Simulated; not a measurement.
# La2I2, a composed functional: a self-consistent calculation at fixed positions

Program: an electronic-structure code (development build), plane waves with its own PAW datasets. The cell is a known structure type with other elements put in, then strained and with its atoms displaced. It was generated, and needn't be a real material.

## Input

Lengths are in Å, energies in eV and positions fractional. Keys for the starting density, mixing and convergence are left out.

```yaml
crystal:
  lattice:
    - [4.411877, 0.019238, -0.003501]
    - [-2.189278, 3.734202, 0.102739]
    - [-2.208235, 1.499782, 10.034274]
  atoms:
    - { symbol: La, position: [0.20522, 0.753176, 0.652472] }
    - { symbol: La, position: [0.775052, 0.205151, 0.339375] }
    - { symbol: I, position: [0.371729, 0.620993, 0.140674] }
    - { symbol: I, position: [0.603257, 0.399028, 0.845581] }
kpoints:
  mp_grid: { grid: [5, 5, 2], shift: [0.0, 0.0, 0.0] }
magnetization:
  spin_polarized: false
scf:
  occupations: { method: fermi_dirac, width: 0.1086 }
  lower_state_search: "off"
hamiltonian:
  pseudopotentials: { kind: paw }
  xc: { exchange: r2scan, correlation: pbe }
basis:
  ecutwfc: 500
```

## Result

- Free energy: -27587.4493 eV per cell, -6896.8623 eV per atom (its zero depends on the PAW datasets)
- Energy extrapolated to zero smearing: -27587.3517 eV per cell
- Valence electrons: 56
- k-points at the start of the run: 26
- Spin: not polarised

Electrons near each atom are the smooth valence density's integral over a sphere (radii in Å: La 1.40, I 1.40). The spheres may overlap, only waves up to 11 Å⁻¹ are summed, and the values aren't ionic charges.

| Atom | Electrons |
|---|---|
| La 1 | 8.13 |
| La 2 | 8.10 |
| I 3 | 15.17 |
| I 4 | 15.19 |

Long-wave Fourier components of the smooth valence density, as its integral over the cell times exp(-iG·r), in electrons:

| h k l | d, Å | Re | Im |
|---|---|---|---|
| 0 0 1 | 9.988 | 8.36 | 0.55 |
| 0 0 2 | 4.994 | -13.0 | -0.95 |
| 1 0 0 | 3.796 | -15.6 | -1.28 |
| 1 -1 -1 | 3.769 | -14.5 | -1.86 |
| 0 1 0 | 3.687 | -16.6 | 1.34 |
| 1 0 -1 | 3.675 | -7.76 | -0.28 |
| 0 1 1 | 3.675 | -8.06 | -1.50 |
| 1 -1 0 | 3.645 | -6.22 | 1.16 |
| 1 0 1 | 3.435 | -15.3 | -2.10 |
| 1 -1 -2 | 3.418 | -15.6 | -2.06 |
| 0 0 3 | 3.329 | -11.5 | -1.99 |
| 0 1 -1 | 3.277 | -14.4 | 2.99 |
| 0 1 2 | 3.251 | 25.4 | 1.75 |
| 1 0 -2 | 3.182 | 25.0 | -0.06 |

This state isn't known to be the ground state.
